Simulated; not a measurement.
# O8K4As4, PBE: a self-consistent calculation at fixed positions

Program: an electronic-structure code (development build), plane waves with its own PAW datasets. The cell is strained, with displaced atoms. It was generated, and needn't be a real material.

## Input

Lengths are in Å, energies in eV and positions fractional. Keys for the starting density, mixing and convergence are left out.

```yaml
crystal:
  lattice:
    - [6.988977, 0.045511, -0.037174]
    - [0.047605, 7.378713, -0.064007]
    - [-0.028028, -0.046138, 5.213132]
  atoms:
    - { symbol: O, position: [0.282154, 0.054298, 0.238274] }
    - { symbol: O, position: [0.7144, 0.9399, 0.762756] }
    - { symbol: O, position: [0.279862, 0.427882, 0.743412] }
    - { symbol: O, position: [0.697772, 0.568056, 0.268183] }
    - { symbol: K, position: [0.347317, 0.408423, 0.225187] }
    - { symbol: K, position: [0.629857, 0.589153, 0.758744] }
    - { symbol: K, position: [0.373234, 0.109299, 0.744208] }
    - { symbol: K, position: [0.618958, 0.883428, 0.252809] }
    - { symbol: O, position: [0.257486, 0.760381, 0.997671] }
    - { symbol: O, position: [0.720069, 0.248162, 0.501342] }
    - { symbol: O, position: [0.723892, 0.239032, 0.99591] }
    - { symbol: O, position: [0.246287, 0.739762, 0.486904] }
    - { symbol: As, position: [0.160033, 0.862969, 0.245943] }
    - { symbol: As, position: [0.854919, 0.137507, 0.728441] }
    - { symbol: As, position: [0.148543, 0.627531, 0.751515] }
    - { symbol: As, position: [0.858882, 0.385158, 0.27417] }
kpoints:
  mp_grid: { grid: [3, 3, 4], shift: [0.0, 0.5, 0.0] }
magnetization:
  spin_polarized: false
scf:
  occupations: { method: fermi_dirac }
  lower_state_search: "off"
hamiltonian:
  pseudopotentials: { kind: paw }
  xc: pbe
basis:
  ecutwfc: 420
```

## Result

- Free energy: -30116.9790 eV per cell, -1882.3112 eV per atom (its zero depends on the PAW datasets)
- Energy extrapolated to zero smearing: -30116.9790 eV per cell
- Valence electrons: 144
- k-points at the start of the run: 19
- Spin: not polarised

Electrons near each atom are the smooth valence density's integral over a sphere (radii in Å: O 0.95, K 1.40, As 1.40). The spheres may overlap, only waves up to 11 Å⁻¹ are summed, and the values aren't ionic charges.

| Atom | Electrons |
|---|---|
| O 1 | 5.81 |
| O 2 | 5.68 |
| O 3 | 5.75 |
| O 4 | 5.72 |
| K 5 | 7.90 |
| K 6 | 7.89 |
| K 7 | 7.91 |
| K 8 | 7.93 |
| O 9 | 5.98 |
| O 10 | 5.83 |
| O 11 | 5.69 |
| O 12 | 5.95 |
| As 13 | 16.58 |
| As 14 | 15.39 |
| As 15 | 15.49 |
| As 16 | 14.75 |

Long-wave Fourier components of the smooth valence density, as the integral over the cell of the density times exp(-iG·r), in electrons:

| h k l | d, Å | Re | Im |
|---|---|---|---|
| 0 1 0 | 7.377 | -2.33 | 0.97 |
| 1 0 0 | 6.988 | 3.72 | -2.39 |
| 0 0 1 | 5.212 | -2.03 | -0.05 |
| 1 1 0 | 5.106 | 28.4 | 0.09 |
| 1 -1 0 | 5.041 | -31.6 | -0.29 |
| 0 1 -1 | 4.292 | -3.06 | 1.85 |
| 0 1 1 | 4.223 | 6.09 | 2.72 |
| 1 0 -1 | 4.199 | -0.34 | -4.19 |
| 1 0 1 | 4.157 | -4.93 | -3.16 |
| 0 2 0 | 3.689 | -1.24 | -0.22 |
| 1 1 -1 | 3.684 | 28.7 | 0.83 |
| 1 -1 1 | 3.631 | -24.2 | 0.18 |
| 1 -1 -1 | 3.616 | 29.0 | -1.62 |
| 1 1 1 | 3.612 | -30.7 | 2.90 |

This state isn't known to be the ground state.
